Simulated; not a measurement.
# CdO, a composed functional: a self-consistent calculation at fixed positions

Program: an electronic-structure code (development build), plane waves with its own PAW datasets. The cell matches entry 9006671 of the Crystallography Open Database, at 0.960 times its volume per atom.

## Input

Lengths are in Å, energies in eV and positions fractional. Keys for the starting density, mixing and convergence are left out.

```yaml
crystal:
  lattice:
    - [0.0, 2.31664919, 2.31664919]
    - [2.31664919, 0.0, 2.31664919]
    - [2.31664919, 2.31664919, 0.0]
  atoms:
    - { symbol: Cd, position: [0.0, 0.0, 0.0] }
    - { symbol: O, position: [0.5, 0.5, 0.5] }
kpoints:
  mp_grid: { grid: [7, 7, 7], shift: [0.0, 0.0, 0.0] }
magnetization:
  spin_polarized: false
scf:
  occupations: { method: fermi_dirac, width: 0.0448 }
  lower_state_search: "off"
hamiltonian:
  pseudopotentials: { kind: paw }
  xc: { exchange: rpbe, correlation: lyp }
basis:
  ecutwfc: 420
```

## Result

- Free energy: -8828.6942 eV per cell, -4414.3471 eV per atom (its zero depends on the PAW datasets)
- Energy extrapolated to zero smearing: -8828.6935 eV per cell
- Valence electrons: 26
- k-points at the start of the run: 20
- Spin: not polarised

Electrons near each atom are the smooth valence density's integral over a sphere (radii in Å: Cd 1.40, O 0.95). The spheres may overlap, only waves up to 11 Å⁻¹ are summed, and the values aren't ionic charges.

| Atom | Electrons |
|---|---|
| Cd 1 | 18.79 |
| O 2 | 5.66 |

Long-wave Fourier components of the smooth valence density, as its integral over the cell times exp(-iG·r), in electrons:

| h k l | d, Å | Re | Im |
|---|---|---|---|
| 0 0 1 | 2.675 | 8.25 | 0.00 |
| 0 1 0 | 2.675 | 8.25 | 0.00 |
| 1 0 0 | 2.675 | 8.25 | 0.00 |
| 1 1 1 | 2.675 | 8.25 | 0.00 |
| 0 1 1 | 2.317 | 14.6 | 0.00 |
| 1 0 1 | 2.317 | 14.6 | 0.00 |
| 1 1 0 | 2.317 | 14.6 | 0.00 |
| 0 1 -1 | 1.638 | 9.10 | 0.00 |
| 1 0 -1 | 1.638 | 9.10 | 0.00 |
| 1 1 2 | 1.638 | 9.10 | 0.00 |
| 1 2 1 | 1.638 | 9.10 | 0.00 |
| 1 -1 0 | 1.638 | 9.10 | 0.00 |
| 2 1 1 | 1.638 | 9.10 | 0.00 |
| 0 1 2 | 1.397 | 3.58 | 0.00 |

This state isn't known to be the ground state.
